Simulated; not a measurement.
# Ti2Li2O4, PBE with spin-orbit coupling: a self-consistent calculation at fixed positions

Program: an electronic-structure code (development build), plane waves with its own PAW datasets. The cell is a known structure type with other elements put in, at an estimated volume. It was generated, and needn't be a real material.

## Input

Lengths are in Å, energies in eV and positions fractional. Keys for the starting density, mixing and convergence are left out.

```yaml
crystal:
  lattice:
    - [3.016358, 0.0, 0.0]
    - [-1.508179, 2.612246, 0.0]
    - [-3.016358, 1.741498, 9.521842]
  atoms:
    - { symbol: Ti, position: [0.0, 0.0, 0.0], spin: 1, spin_axis: [-0.2975, 0.17176, 0.93914] }
    - { symbol: Ti, position: [0.0, 0.0, 0.5], spin: -1, spin_axis: [-0.2975, 0.17176, 0.93914] }
    - { symbol: Li, position: [0.5, 0.5, 0.25] }
    - { symbol: Li, position: [0.5, 0.5, 0.75] }
    - { symbol: O, position: [0.25, 0.75, 0.375] }
    - { symbol: O, position: [0.25, 0.75, 0.875] }
    - { symbol: O, position: [0.75, 0.25, 0.125] }
    - { symbol: O, position: [0.75, 0.25, 0.625] }
kpoints:
  mp_grid: { grid: [7, 7, 2], shift: [0.5, 0.5, 0.0] }
magnetization:
  noncollinear: true
  spin_orbit: true
scf:
  occupations: { method: gaussian, width: 0.1326 }
hamiltonian:
  pseudopotentials: { kind: paw_fr }
  xc: pbe
basis:
  ecutwfc: 420
```

## Result

- Free energy: -7689.2420 eV per cell, -961.1553 eV per atom (its zero depends on the PAW datasets)
- Energy extrapolated to zero smearing: -7689.2226 eV per cell
- Valence electrons: 54
- k-points at the start of the run: 50
- Spin: spinor wavefunctions
- Total spin moment of the cell: about (0.6, -0.1, 0.1) μB

Electrons near each atom are the smooth valence density's integral over a sphere (radii in Å: Ti 1.40, Li 1.40, O 0.95). The spheres may overlap, only waves up to 11 Å⁻¹ are summed, and the values aren't ionic charges. The spin moments are the program's own, under a smooth weight round each atom that overlaps its neighbours', so an atom can show some of a neighbour's spin and they needn't add up to the total.

| Atom | Electrons | Spin moment (x, y, z), μB |
|---|---|---|
| Ti 1 | 11.34 | 0.24, -0.02, 0.04 |
| Ti 2 | 11.34 | 0.24, -0.02, 0.05 |
| Li 3 | 3.43 | 0.01, 0.00, 0.00 |
| Li 4 | 3.43 | 0.01, 0.00, 0.00 |
| O 5 | 5.71 | 0.04, 0.00, 0.01 |
| O 6 | 5.71 | 0.04, 0.00, 0.01 |
| O 7 | 5.71 | 0.04, 0.00, 0.01 |
| O 8 | 5.71 | 0.04, 0.00, 0.01 |

Long-wave Fourier components of the smooth valence density, as its integral over the cell times exp(-iG·r), in electrons:

| h k l | d, Å | Re | Im |
|---|---|---|---|
| 0 0 2 | 4.761 | 14.2 | 0.00 |
| 0 1 0 | 2.570 | 9.27 | 0.00 |
| 1 0 0 | 2.570 | 9.27 | 0.00 |
| 1 -1 -2 | 2.570 | 9.27 | 0.00 |
| 0 1 2 | 2.453 | 0.15 | 0.00 |
| 1 0 -2 | 2.453 | 0.15 | 0.00 |
| 1 -1 0 | 2.453 | 0.15 | 0.00 |
| 0 0 4 | 2.381 | 0.24 | 0.00 |
| 0 1 -2 | 2.108 | 26.4 | 0.00 |
| 1 0 2 | 2.108 | 26.4 | 0.00 |
| 1 -1 -4 | 2.108 | 26.4 | 0.00 |
| 0 1 4 | 1.928 | 6.26 | 0.00 |
| 1 0 -4 | 1.928 | 6.26 | 0.00 |
| 1 -1 2 | 1.928 | 6.26 | 0.00 |

This state isn't known to be the ground state.
